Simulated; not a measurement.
# Sr3As3Na3, PBE: a self-consistent calculation at fixed positions

Program: an electronic-structure code (development build), plane waves with its own PAW datasets. The cell is strained, with displaced atoms. It was generated, and needn't be a real material.

## Input

Lengths are in Å, energies in eV and positions fractional. Keys for the starting density, mixing and convergence are left out.

```yaml
crystal:
  lattice:
    - [3.706816, 6.393729, 0.132383]
    - [-3.860968, 6.482729, -0.040606]
    - [0.10131, 0.031032, 4.506148]
  atoms:
    - { symbol: Sr, position: [0.589071, 0.426627, 0.445073] }
    - { symbol: Sr, position: [0.439711, 0.995051, 0.489921] }
    - { symbol: Sr, position: [0.974999, 0.582679, 0.551008] }
    - { symbol: As, position: [0.008267, 0.015953, 0.542275] }
    - { symbol: As, position: [0.311831, 0.347437, 0.989542] }
    - { symbol: As, position: [0.682583, 0.68236, 0.027091] }
    - { symbol: Na, position: [0.244601, 0.760173, 0.966508] }
    - { symbol: Na, position: [0.717375, 0.054394, 0.916198] }
    - { symbol: Na, position: [0.023362, 0.177753, 0.026728] }
kpoints:
  mp_grid: { grid: [3, 3, 4], shift: [0.5, 0.0, 0.5] }
magnetization:
  spin_polarized: false
scf:
  occupations: { method: gaussian, width: 0.1349 }
  lower_state_search: "off"
hamiltonian:
  pseudopotentials: { kind: paw }
  xc: pbe
basis:
  ecutwfc: 420
```

## Result

- Free energy: -29666.3386 eV per cell, -3296.2598 eV per atom (its zero depends on the PAW datasets)
- Energy extrapolated to zero smearing: -29666.3386 eV per cell
- Valence electrons: 102
- k-points at the start of the run: 18
- Spin: not polarised

Electrons near each atom are the smooth valence density's integral over a sphere (radii in Å: Sr 1.40, As 1.40, Na 1.40). The spheres may overlap, only waves up to 11 Å⁻¹ are summed, and the values aren't ionic charges.

| Atom | Electrons |
|---|---|
| Sr 1 | 8.08 |
| Sr 2 | 8.11 |
| Sr 3 | 8.11 |
| As 4 | 14.18 |
| As 5 | 14.12 |
| As 6 | 14.21 |
| Na 7 | 8.43 |
| Na 8 | 8.53 |
| Na 9 | 8.56 |

Long-wave Fourier components of the smooth valence density, as the integral over the cell of the density times exp(-iG·r), in electrons:

| h k l | d, Å | Re | Im |
|---|---|---|---|
| 0 1 0 | 6.589 | 5.77 | -1.38 |
| 1 0 0 | 6.451 | 3.24 | 0.25 |
| 1 1 0 | 6.436 | 1.91 | -1.90 |
| 0 0 1 | 4.502 | 15.1 | 5.56 |
| 1 -1 0 | 3.780 | 20.9 | 3.89 |
| 1 0 1 | 3.775 | -8.71 | 2.24 |
| 0 1 -1 | 3.774 | -8.86 | -6.03 |
| 1 2 0 | 3.771 | 25.9 | -7.30 |
| 1 1 1 | 3.715 | -17.0 | 5.14 |
| 2 1 0 | 3.694 | 21.6 | -9.63 |
| 1 1 -1 | 3.664 | -2.37 | 0.69 |
| 0 1 1 | 3.663 | -9.39 | 6.29 |
| 1 0 -1 | 3.614 | -10.5 | -8.57 |
| 0 2 0 | 3.295 | 4.89 | -9.07 |

This state isn't known to be the ground state.
